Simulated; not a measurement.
# MgSe, a composed functional: a self-consistent calculation at fixed positions

Program: an electronic-structure code (development build), plane waves with its own PAW datasets. The cell is a known structure type with other elements put in, at an estimated volume. It was generated, and needn't be a real material.

## Input

Lengths are in Å, energies in eV and positions fractional. Keys for the starting density, mixing and convergence are left out.

```yaml
crystal:
  lattice:
    - [0.0, 2.720688, 2.720688]
    - [2.720688, 0.0, 2.720688]
    - [2.720688, 2.720688, 0.0]
  atoms:
    - { symbol: Mg, position: [0.0, 0.0, 0.0] }
    - { symbol: Se, position: [0.5, 0.5, 0.5] }
kpoints:
  mp_grid: { grid: [6, 6, 6], shift: [0.0, 0.0, 0.0] }
magnetization:
  spin_polarized: false
scf:
  occupations: { method: fermi_dirac }
  lower_state_search: "off"
hamiltonian:
  pseudopotentials: { kind: paw }
  xc: { exchange: r2scan, correlation: pbesol }
basis:
  ecutwfc: 500
```

## Result

- Free energy: -7415.5737 eV per cell, -3707.7868 eV per atom (its zero depends on the PAW datasets)
- Energy extrapolated to zero smearing: -7415.5737 eV per cell
- Valence electrons: 26
- k-points at the start of the run: 16
- Spin: not polarised

Electrons near each atom are the smooth valence density's integral over a sphere (radii in Å: Mg 1.40, Se 1.40). The spheres may overlap, only waves up to 11 Å⁻¹ are summed, and the values aren't ionic charges.

| Atom | Electrons |
|---|---|
| Mg 1 | 8.89 |
| Se 2 | 15.29 |

Long-wave Fourier components of the smooth valence density, as its integral over the cell times exp(-iG·r), in electrons:

| h k l | d, Å | Re | Im |
|---|---|---|---|
| 0 0 1 | 3.142 | -4.15 | 0.00 |
| 0 1 0 | 3.142 | -4.15 | 0.00 |
| 1 0 0 | 3.142 | -4.15 | 0.00 |
| 1 1 1 | 3.142 | -4.15 | 0.00 |
| 0 1 1 | 2.721 | 17.0 | 0.00 |
| 1 0 1 | 2.721 | 17.0 | 0.00 |
| 1 1 0 | 2.721 | 17.0 | 0.00 |
| 0 1 -1 | 1.924 | 13.0 | 0.00 |
| 1 0 -1 | 1.924 | 13.0 | 0.00 |
| 1 1 2 | 1.924 | 13.0 | 0.00 |
| 1 2 1 | 1.924 | 13.0 | 0.00 |
| 1 -1 0 | 1.924 | 13.0 | 0.00 |
| 2 1 1 | 1.924 | 13.0 | 0.00 |
| 0 1 2 | 1.641 | -1.18 | 0.00 |

This state isn't known to be the ground state.
